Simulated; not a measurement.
# In2Na2, r2SCAN: a self-consistent calculation at fixed positions

Program: an electronic-structure code (development build), plane waves with its own PAW datasets. The cell matches entry 1538895 of the Crystallography Open Database, at 1.034 times its volume per atom.

## Input

Lengths are in Å, energies in eV and positions fractional. Keys for the starting density, mixing and convergence are left out.

```yaml
crystal:
  lattice:
    - [0.0, 3.707553, 3.707553]
    - [3.707553, 0.0, 3.707553]
    - [3.707553, 3.707553, 0.0]
  atoms:
    - { symbol: In, position: [0.0, 0.0, 0.0] }
    - { symbol: In, position: [0.25, 0.25, 0.25] }
    - { symbol: Na, position: [0.5, 0.5, 0.5] }
    - { symbol: Na, position: [0.75, 0.75, 0.75] }
kpoints:
  mp_grid: { grid: [4, 4, 4], shift: [0.0, 0.0, 0.0] }
magnetization:
  spin_polarized: false
scf:
  occupations: { method: fermi_dirac }
  lower_state_search: "off"
hamiltonian:
  pseudopotentials: { kind: paw }
  xc: r2scan
basis:
  ecutwfc: 500
```

## Result

- Free energy: -14201.6508 eV per cell, -3550.4127 eV per atom (its zero depends on the PAW datasets)
- Energy extrapolated to zero smearing: -14201.6218 eV per cell
- Valence electrons: 44
- k-points at the start of the run: 8
- Spin: not polarised

Electrons near each atom are the smooth valence density's integral over a sphere (radii in Å: In 1.40, Na 1.40). The spheres may overlap, only waves up to 11 Å⁻¹ are summed, and the values aren't ionic charges.

| Atom | Electrons |
|---|---|
| In 1 | 11.41 |
| In 2 | 11.41 |
| Na 3 | 8.26 |
| Na 4 | 8.26 |

Long-wave Fourier components of the smooth valence density, as its integral over the cell times exp(-iG·r), in electrons:

| h k l | d, Å | Re | Im |
|---|---|---|---|
| 0 0 1 | 4.281 | 2.29 | -2.29 |
| 0 1 0 | 4.281 | 2.29 | -2.29 |
| 1 0 0 | 4.281 | 2.29 | -2.29 |
| 1 1 1 | 4.281 | 2.29 | 2.29 |
| 1 2 1 | 2.622 | 25.7 | 0.00 |
| 2 1 1 | 2.622 | 25.7 | 0.00 |
| 0 1 -1 | 2.622 | 25.7 | 0.00 |
| 1 0 -1 | 2.622 | 25.7 | 0.00 |
| 1 1 2 | 2.622 | 25.7 | 0.00 |
| 1 -1 0 | 2.622 | 25.7 | 0.00 |
| 0 1 2 | 2.236 | -0.31 | -0.31 |
| 0 2 1 | 2.236 | -0.31 | -0.31 |
| 1 0 2 | 2.236 | -0.31 | -0.31 |
| 1 1 -1 | 2.236 | -0.31 | 0.31 |

This state isn't known to be the ground state.
